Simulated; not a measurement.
# Sm2Cu10, r2SCAN: a self-consistent calculation at fixed positions

Program: an electronic-structure code (development build), plane waves with its own PAW datasets. The cell is a slab in vacuum. It was generated, and needn't be a real material.

## Input

Lengths are in Å, energies in eV and positions fractional. Keys for the starting density, mixing and convergence are left out.

```yaml
crystal:
  lattice:
    - [4.127896, 0.0, 0.0]
    - [-0.02423, -5.098165, 0.0]
    - [0.0, 0.0, 25.18069831]
  atoms:
    - { symbol: Sm, position: [0.010743, 0.302314, 0.42231369] }
    - { symbol: Sm, position: [0.9963, 0.752066, 0.60966144] }
    - { symbol: Cu, position: [0.003954, 0.808137, 0.49031851] }
    - { symbol: Cu, position: [0.01105, 0.259785, 0.66243986] }
    - { symbol: Cu, position: [0.987692, 0.810958, 0.37051279] }
    - { symbol: Cu, position: [0.997402, 0.293191, 0.54357253] }
    - { symbol: Cu, position: [0.509581, 0.519528, 0.33756014] }
    - { symbol: Cu, position: [0.493015, 0.045039, 0.5189156] }
    - { symbol: Cu, position: [0.49895, 0.019936, 0.34001334] }
    - { symbol: Cu, position: [0.515482, 0.543444, 0.51512142] }
    - { symbol: Cu, position: [0.472006, 0.813963, 0.43718641] }
    - { symbol: Cu, position: [0.468388, 0.262123, 0.60784562] }
kpoints:
  mp_grid: { grid: [4, 4, 1], shift: [0.5, 0.0, 0.0] }
magnetization:
  spin_polarized: false
scf:
  occupations: { method: fermi_dirac }
hamiltonian:
  pseudopotentials: { kind: paw }
  xc: r2scan
efield:
  axis: 3
  dipole_correction: true
basis:
  ecutwfc: 500
```

## Result

- Free energy: -82815.3135 eV per cell, -6901.2761 eV per atom (its zero depends on the PAW datasets)
- Energy extrapolated to zero smearing: -82815.0708 eV per cell
- Valence electrons: 222
- k-points at the start of the run: 8
- Spin: not polarised

Electrons near each atom are the smooth valence density's integral over a sphere (radii in Å: Sm 1.40, Cu 1.40). The spheres may overlap, only waves up to 11 Å⁻¹ are summed, and the values aren't ionic charges.

| Atom | Electrons |
|---|---|
| Sm 1 | 13.68 |
| Sm 2 | 13.66 |
| Cu 3 | 18.71 |
| Cu 4 | 18.35 |
| Cu 5 | 18.56 |
| Cu 6 | 18.66 |
| Cu 7 | 18.30 |
| Cu 8 | 18.77 |
| Cu 9 | 18.42 |
| Cu 10 | 18.70 |
| Cu 11 | 18.69 |
| Cu 12 | 18.54 |

Long-wave Fourier components of the smooth valence density, as its integral over the cell times exp(-iG·r), in electrons:

| h k l | d, Å | Re | Im |
|---|---|---|---|
| 0 0 1 | 25.181 | -176 | -14.5 |
| 0 0 2 | 12.590 | 73.7 | 12.8 |
| 0 0 3 | 8.394 | 9.97 | 5.30 |
| 0 0 4 | 6.295 | -26.0 | -24.2 |
| 0 1 0 | 5.098 | 8.40 | -2.78 |
| 0 0 5 | 5.036 | -12.6 | 27.6 |
| 0 1 1 | 4.997 | 27.7 | -10.3 |
| 0 1 -1 | 4.997 | -42.6 | 5.86 |
| 0 1 2 | 4.726 | -43.1 | 24.3 |
| 0 1 -2 | 4.726 | 52.6 | -0.62 |
| 0 1 3 | 4.357 | 32.9 | -27.3 |
| 0 1 -3 | 4.357 | -35.5 | -4.39 |
| 0 0 6 | 4.197 | 52.7 | -14.2 |
| 1 0 0 | 4.128 | -9.92 | -4.87 |

This state isn't known to be the ground state.
